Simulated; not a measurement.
# MnRb2Cl6, a composed functional: a self-consistent calculation at fixed positions

Program: an electronic-structure code (development build), plane waves with its own PAW datasets. The cell is a known structure type with other elements put in, at an estimated volume. It was generated, and needn't be a real material.

## Input

Lengths are in Å, energies in eV and positions fractional. Keys for the starting density, mixing and convergence are left out.

```yaml
crystal:
  lattice:
    - [0.0, 5.06105018, 5.06105018]
    - [5.06105018, 0.0, 5.06105018]
    - [5.06105018, 5.06105018, 0.0]
  atoms:
    - { symbol: Mn, position: [0.0, 0.0, 0.0] }
    - { symbol: Rb, position: [0.25, 0.25, 0.25] }
    - { symbol: Rb, position: [0.75, 0.75, 0.75] }
    - { symbol: Cl, position: [0.77, 0.23, 0.23] }
    - { symbol: Cl, position: [0.23, 0.77, 0.23] }
    - { symbol: Cl, position: [0.23, 0.77, 0.77] }
    - { symbol: Cl, position: [0.77, 0.23, 0.77] }
    - { symbol: Cl, position: [0.23, 0.23, 0.77] }
    - { symbol: Cl, position: [0.77, 0.77, 0.23] }
kpoints:
  mp_grid: { grid: [3, 3, 3], shift: [0.0, 0.0, 0.0] }
magnetization:
  spin_polarized: false
scf:
  occupations: { method: tetrahedron }
  lower_state_search: "off"
hamiltonian:
  pseudopotentials: { kind: paw }
  xc: { exchange: slater, correlation: lda }
basis:
  ecutwfc: 420
```

## Result

- Free energy: -16457.8827 eV per cell, -1828.6536 eV per atom (its zero depends on the PAW datasets)
- Valence electrons: 75
- k-points at the start of the run: 4
- Spin: not polarised

Electrons near each atom are the smooth valence density's integral over a sphere (radii in Å: Mn 1.40, Rb 1.40, Cl 1.28). The spheres may overlap, only waves up to 11 Å⁻¹ are summed, and the values aren't ionic charges.

| Atom | Electrons |
|---|---|
| Mn 1 | 14.59 |
| Rb 2 | 7.42 |
| Rb 3 | 7.42 |
| Cl 4 | 6.13 |
| Cl 5 | 6.13 |
| Cl 6 | 6.13 |
| Cl 7 | 6.13 |
| Cl 8 | 6.13 |
| Cl 9 | 6.13 |

Long-wave Fourier components of the smooth valence density, as its integral over the cell times exp(-iG·r), in electrons:

| h k l | d, Å | Re | Im |
|---|---|---|---|
| 0 0 1 | 5.844 | 17.7 | 0.00 |
| 0 1 0 | 5.844 | 17.7 | 0.00 |
| 1 0 0 | 5.844 | 17.7 | 0.00 |
| 1 1 1 | 5.844 | 17.7 | 0.00 |
| 0 1 1 | 5.061 | 11.1 | 0.00 |
| 1 0 1 | 5.061 | 11.1 | 0.00 |
| 1 1 0 | 5.061 | 11.1 | 0.00 |
| 0 1 -1 | 3.579 | 13.2 | 0.00 |
| 1 0 -1 | 3.579 | 13.2 | 0.00 |
| 1 1 2 | 3.579 | 13.2 | 0.00 |
| 1 2 1 | 3.579 | 13.2 | 0.00 |
| 1 -1 0 | 3.579 | 13.2 | 0.00 |
| 2 1 1 | 3.579 | 13.2 | 0.00 |
| 0 1 2 | 3.052 | 9.48 | 0.00 |

This state isn't known to be the ground state.
